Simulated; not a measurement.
# Dy2Ru2As2O2Pd5I2Al, r2SCAN: a self-consistent calculation at fixed positions

Program: an electronic-structure code (development build), plane waves with its own PAW datasets. The cell is a stack of two films. It was generated, and needn't be a real material.

## Input

Lengths are in Å, energies in eV and positions fractional. Keys for the starting density, mixing and convergence are left out.

```yaml
crystal:
  lattice:
    - [4.010437, -0.01316, 0.00203]
    - [0.01316, -4.071268, -0.03698]
    - [0.009262, 0.168758, 18.358192]
  atoms:
    - { symbol: Dy, position: [0.029908, 0.64381, 0.307481] }
    - { symbol: Dy, position: [0.511005, 0.124251, 0.199024] }
    - { symbol: Ru, position: [0.524455, 0.654582, 0.036272] }
    - { symbol: Ru, position: [0.995815, 0.158097, 0.035334] }
    - { symbol: As, position: [0.959513, 0.632261, 0.102139] }
    - { symbol: As, position: [0.511735, 0.143546, 0.394341] }
    - { symbol: O, position: [0.478596, 0.648838, 0.250844] }
    - { symbol: O, position: [0.029304, 0.220035, 0.254606] }
    - { symbol: Pd, position: [0.987118, 0.455248, 0.73093] }
    - { symbol: I, position: [0.013716, 0.457345, 0.533038] }
    - { symbol: I, position: [0.021303, 0.443364, 0.921988] }
    - { symbol: Pd, position: [0.007147, 0.966091, 0.63374] }
    - { symbol: Pd, position: [0.431338, 0.42582, 0.630415] }
    - { symbol: Pd, position: [0.955883, 0.955753, 0.825902] }
    - { symbol: Pd, position: [0.489316, 0.477585, 0.832553] }
    - { symbol: Al, position: [0.452536, 0.985435, 0.725704] }
kpoints:
  mp_grid: { grid: [5, 5, 1], shift: [0.0, 0.5, 0.0] }
magnetization:
  spin_polarized: false
scf:
  occupations: { method: cold, width: 0.0405 }
hamiltonian:
  pseudopotentials: { kind: paw }
  xc: r2scan
total_charge: -2
basis:
  ecutwfc: 500
```

## Result

- Free energy: -94377.2754 eV per cell, -5898.5797 eV per atom (its zero depends on the PAW datasets)
- Energy extrapolated to zero smearing: -94377.2739 eV per cell
- Valence electrons: 243
- k-points at the start of the run: 13
- Spin: not polarised

Electrons near each atom are the smooth valence density's integral over a sphere (radii in Å: Dy 1.40, Ru 1.40, As 1.40, O 0.95, Pd 1.40, I 1.40, Al 1.40). The spheres may overlap, only waves up to 11 Å⁻¹ are summed, and the values aren't ionic charges.

| Atom | Electrons |
|---|---|
| Dy 1 | 18.22 |
| Dy 2 | 18.00 |
| Ru 3 | 15.44 |
| Ru 4 | 15.54 |
| As 5 | 14.98 |
| As 6 | 13.88 |
| O 7 | 5.81 |
| O 8 | 5.83 |
| Pd 9 | 17.58 |
| I 10 | 15.27 |
| I 11 | 15.46 |
| Pd 12 | 17.57 |
| Pd 13 | 17.65 |
| Pd 14 | 17.54 |
| Pd 15 | 17.57 |
| Al 16 | 2.27 |

Long-wave Fourier components of the smooth valence density, as its integral over the cell times exp(-iG·r), in electrons:

| h k l | d, Å | Re | Im |
|---|---|---|---|
| 0 0 1 | 18.356 | 18.7 | 15.2 |
| 0 0 2 | 9.178 | -23.4 | -14.8 |
| 0 0 3 | 6.119 | 14.2 | 10.1 |
| 0 0 4 | 4.589 | -11.2 | -33.9 |
| 0 1 0 | 4.071 | -36.7 | -13.4 |
| 1 0 0 | 4.010 | 37.4 | -2.99 |
| 0 1 -1 | 3.990 | -10.8 | 27.7 |
| 0 1 1 | 3.959 | 2.59 | -8.29 |
| 1 0 1 | 3.919 | 6.15 | 33.0 |
| 1 0 -1 | 3.917 | 2.45 | -12.5 |
| 0 1 -2 | 3.747 | -6.52 | -0.84 |
| 0 1 2 | 3.696 | -6.03 | -3.43 |
| 1 0 2 | 3.676 | 3.07 | -1.57 |
| 1 0 -2 | 3.673 | 7.27 | 5.49 |

This state isn't known to be the ground state.
